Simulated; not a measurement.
# TlAs, PBE: a self-consistent calculation at fixed positions

Program: an electronic-structure code (development build), plane waves with its own PAW datasets. The cell is a known structure type with other elements put in, then strained and with its atoms displaced. It was generated, and needn't be a real material.

## Input

Lengths are in Å, energies in eV and positions fractional. Keys for the starting density, mixing and convergence are left out.

```yaml
crystal:
  lattice:
    - [4.605891, -0.005486, -0.016153]
    - [-0.005486, 4.538434, -0.007819]
    - [-0.016153, -0.007819, 4.535049]
  atoms:
    - { symbol: Tl, position: [0.981576, 0.027382, 0.948694] }
    - { symbol: As, position: [0.554793, 0.487701, 0.499051] }
kpoints:
  mp_grid: { grid: [4, 4, 4], shift: [0.5, 0.0, 0.5] }
magnetization:
  spin_polarized: false
scf:
  occupations: { method: fermi_dirac }
  lower_state_search: "off"
hamiltonian:
  pseudopotentials: { kind: paw }
  xc: pbe
basis:
  ecutwfc: 420
```

## Result

- Free energy: -16298.2251 eV per cell, -8149.1126 eV per atom (its zero depends on the PAW datasets)
- Energy extrapolated to zero smearing: -16298.1722 eV per cell
- Valence electrons: 28
- k-points at the start of the run: 32
- Spin: not polarised

Electrons near each atom are the smooth valence density's integral over a sphere (radii in Å: Tl 1.40, As 1.40). The spheres may overlap, only waves up to 11 Å⁻¹ are summed, and the values aren't ionic charges.

| Atom | Electrons |
|---|---|
| Tl 1 | 11.08 |
| As 2 | 13.47 |

Long-wave Fourier components of the smooth valence density, as its integral over the cell times exp(-iG·r), in electrons:

| h k l | d, Å | Re | Im |
|---|---|---|---|
| 1 0 0 | 4.606 | -2.13 | 5.28 |
| 0 1 0 | 4.538 | -2.88 | -2.57 |
| 0 0 1 | 4.535 | -3.30 | 2.93 |
| 1 0 -1 | 3.243 | 17.1 | -5.11 |
| 1 -1 0 | 3.237 | 16.6 | -2.16 |
| 1 1 0 | 3.229 | 17.4 | -3.16 |
| 1 0 1 | 3.220 | 16.5 | -0.33 |
| 0 1 -1 | 3.213 | 16.8 | -2.75 |
| 0 1 1 | 3.202 | 17.6 | 1.96 |
| 1 1 -1 | 2.639 | -3.15 | 0.23 |
| 1 -1 -1 | 2.638 | -2.26 | 3.53 |
| 1 -1 1 | 2.631 | -3.35 | 7.02 |
| 1 1 1 | 2.621 | -2.97 | 3.86 |
| 2 0 0 | 2.303 | 11.1 | -4.05 |

This state isn't known to be the ground state.
